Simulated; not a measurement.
# BeHgF3, PBE: a self-consistent calculation at fixed positions

Program: an electronic-structure code (development build), plane waves with its own PAW datasets. The cell is a known structure type with other elements put in, at an estimated volume. It was generated, and needn't be a real material.

## Input

Lengths are in Å, energies in eV and positions fractional. Keys for the starting density, mixing and convergence are left out.

```yaml
crystal:
  lattice:
    - [3.899831, 0.0, 0.0]
    - [0.0, 3.899831, 0.0]
    - [0.0, 0.0, 3.899831]
  atoms:
    - { symbol: Be, position: [0.0, 0.0, 0.0] }
    - { symbol: Hg, position: [0.5, 0.5, 0.5] }
    - { symbol: F, position: [0.0, 0.5, 0.5] }
    - { symbol: F, position: [0.5, 0.0, 0.5] }
    - { symbol: F, position: [0.5, 0.5, 0.0] }
kpoints:
  mp_grid: { grid: [5, 5, 5], shift: [0.5, 0.5, 0.5] }
magnetization:
  spin_polarized: false
scf:
  occupations: { method: fermi_dirac }
  lower_state_search: "off"
hamiltonian:
  pseudopotentials: { kind: paw }
  xc: pbe
basis:
  ecutwfc: 420
```

## Result

- Free energy: -16321.2800 eV per cell, -3264.2560 eV per atom (its zero depends on the PAW datasets)
- Energy extrapolated to zero smearing: -16321.2348 eV per cell
- Valence electrons: 43
- k-points at the start of the run: 10
- Spin: not polarised

Electrons near each atom are the smooth valence density's integral over a sphere (radii in Å: Be 1.31, Hg 1.40, F 0.96). The spheres may overlap, only waves up to 11 Å⁻¹ are summed, and the values aren't ionic charges.

| Atom | Electrons |
|---|---|
| Be 1 | 1.02 |
| Hg 2 | 19.74 |
| F 3 | 6.84 |
| F 4 | 6.84 |
| F 5 | 6.84 |

Long-wave Fourier components of the smooth valence density, as its integral over the cell times exp(-iG·r), in electrons:

| h k l | d, Å | Re | Im |
|---|---|---|---|
| 0 0 1 | 3.900 | -20.1 | 0.00 |
| 0 1 0 | 3.900 | -20.1 | 0.00 |
| 1 0 0 | 3.900 | -20.1 | 0.00 |
| 0 1 1 | 2.758 | 6.67 | 0.00 |
| 0 1 -1 | 2.758 | 6.67 | 0.00 |
| 1 0 1 | 2.758 | 6.67 | 0.00 |
| 1 0 -1 | 2.758 | 6.67 | 0.00 |
| 1 1 0 | 2.758 | 6.67 | 0.00 |
| 1 -1 0 | 2.758 | 6.67 | 0.00 |
| 1 1 1 | 2.252 | 4.17 | 0.00 |
| 1 1 -1 | 2.252 | 4.17 | 0.00 |
| 1 -1 1 | 2.252 | 4.17 | 0.00 |
| 1 -1 -1 | 2.252 | 4.17 | 0.00 |
| 0 0 2 | 1.950 | 19.2 | 0.00 |

This state isn't known to be the ground state.
